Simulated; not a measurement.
# SC, a composed functional: a self-consistent calculation at fixed positions

Program: an electronic-structure code (development build), plane waves with its own PAW datasets. The system is an isolated atom, molecule or cluster in a periodic box.

## Input

Lengths are in Å, energies in eV and positions fractional. Keys for the starting density, mixing and convergence are left out.

```yaml
crystal:
  lattice:
    - [10.529792, 0.0, 0.0]
    - [0.0, 10.005511, 0.0]
    - [0.0, 0.0, 11.658827]
  atoms:
    - { symbol: S, position: [0.504929792, 0.496343566, 0.562336196], spin: 0.0 }
    - { symbol: C, position: [0.495070208, 0.503656434, 0.437663804], spin: 2.0 }
kpoints:
  mp_grid: { grid: [1, 1, 1], shift: [0.0, 0.0, 0.0] }
magnetization:
  spin_polarized: true
scf:
  occupations: { method: fermi_dirac }
hamiltonian:
  pseudopotentials: { kind: paw }
  xc: { exchange: r2scan, correlation: pbe }
basis:
  ecutwfc: 500
```

## Result

- Free energy: -1154.1562 eV per cell, -577.0781 eV per atom (its zero depends on the PAW datasets)
- Energy extrapolated to zero smearing: -1154.1562 eV per cell
- Valence electrons: 10
- k-points at the start of the run: 1
- Spin: collinear, with every site's spin moment under 0.01 μB

Electrons near each atom are the smooth valence density's integral over a sphere (radii in Å: S 1.32, C 1.06). The spheres may overlap, only waves up to 11 Å⁻¹ are summed, and the values aren't ionic charges.

| Atom | Electrons |
|---|---|
| S 1 | 5.87 |
| C 2 | 3.88 |

Long-wave Fourier components of the smooth valence density, as its integral over the cell times exp(-iG·r), in electrons:

| h k l | d, Å | Re | Im |
|---|---|---|---|
| 0 0 1 | 11.659 | -8.75 | 0.48 |
| 1 0 0 | 10.530 | -9.40 | 0.04 |
| 0 1 0 | 10.005 | -9.34 | -0.03 |
| 1 0 1 | 7.814 | 8.11 | -0.46 |
| 1 0 -1 | 7.814 | 8.34 | 0.39 |
| 0 1 1 | 7.593 | 8.26 | -0.39 |
| 0 1 -1 | 7.593 | 8.10 | 0.44 |
| 1 1 0 | 7.253 | 8.79 | -0.01 |
| 1 -1 0 | 7.253 | 8.77 | -0.06 |
| 1 1 1 | 6.159 | -7.67 | 0.38 |
| 1 1 -1 | 6.159 | -7.73 | -0.36 |
| 1 -1 1 | 6.159 | -7.51 | 0.42 |
| 1 -1 -1 | 6.159 | -7.87 | -0.32 |
| 0 0 2 | 5.829 | 5.71 | -0.73 |

This state isn't known to be the ground state.
